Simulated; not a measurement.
# Hg2Nd2Cs2Se6, PBE: a self-consistent calculation at fixed positions

Program: an electronic-structure code (development build), plane waves with its own PAW datasets. The cell is a slab in vacuum. It was generated, and needn't be a real material.

## Input

Lengths are in Å, energies in eV and positions fractional. Keys for the starting density, mixing and convergence are left out.

```yaml
crystal:
  lattice:
    - [10.906745, 0.0, 0.0]
    - [-0.239132, 4.350554, 0.0]
    - [0.0, 0.0, 20.978284]
  atoms:
    - { symbol: Hg, position: [0.774931, 0.810444, 0.357819] }
    - { symbol: Hg, position: [0.293428, 0.751681, 0.278436] }
    - { symbol: Nd, position: [0.042998, 0.318444, 0.3308] }
    - { symbol: Nd, position: [0.547071, 0.299299, 0.311672] }
    - { symbol: Cs, position: [0.782718, 0.962669, 0.121113] }
    - { symbol: Cs, position: [0.26296, 0.312489, 0.100259] }
    - { symbol: Se, position: [0.971729, 0.458299, 0.043937] }
    - { symbol: Se, position: [0.469521, 0.871601, 0.223043] }
    - { symbol: Se, position: [0.078551, 0.825029, 0.217286] }
    - { symbol: Se, position: [0.520656, 0.440635, 0.008038] }
    - { symbol: Se, position: [0.831291, 0.376164, 0.262007] }
    - { symbol: Se, position: [0.337073, 0.236142, 0.36788] }
kpoints:
  mp_grid: { grid: [2, 4, 1], shift: [0.0, 0.0, 0.0] }
magnetization:
  spin_polarized: false
scf:
  occupations: { method: fermi_dirac }
  lower_state_search: "off"
hamiltonian:
  pseudopotentials: { kind: paw }
  xc: pbe
basis:
  ecutwfc: 420
```

## Result

- Free energy: -86446.6350 eV per cell, -7203.8863 eV per atom (its zero depends on the PAW datasets)
- Energy extrapolated to zero smearing: -86445.7634 eV per cell
- Valence electrons: 182
- k-points at the start of the run: 6
- Spin: not polarised

Electrons near each atom are the smooth valence density's integral over a sphere (radii in Å: Hg 1.40, Nd 1.40, Cs 1.40, Se 1.40). The spheres may overlap, only waves up to 11 Å⁻¹ are summed, and the values aren't ionic charges.

| Atom | Electrons |
|---|---|
| Hg 1 | 18.53 |
| Hg 2 | 18.73 |
| Nd 3 | 11.48 |
| Nd 4 | 11.59 |
| Cs 5 | 6.69 |
| Cs 6 | 6.68 |
| Se 7 | 14.70 |
| Se 8 | 15.26 |
| Se 9 | 14.84 |
| Se 10 | 14.60 |
| Se 11 | 14.98 |
| Se 12 | 15.04 |

Long-wave Fourier components of the smooth valence density, as its integral over the cell times exp(-iG·r), in electrons:

| h k l | d, Å | Re | Im |
|---|---|---|---|
| 0 0 1 | 20.978 | 10.9 | -134 |
| 1 0 0 | 10.890 | -3.31 | -4.47 |
| 0 0 2 | 10.489 | -52.0 | 26.4 |
| 1 0 1 | 9.665 | -4.77 | 0.68 |
| 1 0 -1 | 9.665 | 10.5 | 2.31 |
| 1 0 2 | 7.555 | -3.62 | 0.15 |
| 1 0 -2 | 7.555 | 1.42 | 23.1 |
| 0 0 3 | 6.993 | 65.2 | 18.2 |
| 1 0 3 | 5.884 | 1.14 | -1.44 |
| 1 0 -3 | 5.884 | -19.2 | 14.9 |
| 2 0 0 | 5.445 | 9.08 | 25.8 |
| 2 0 1 | 5.271 | 52.3 | -1.61 |
| 2 0 -1 | 5.271 | 10.4 | -13.1 |
| 0 0 4 | 5.245 | 22.2 | -45.0 |

This state isn't known to be the ground state.
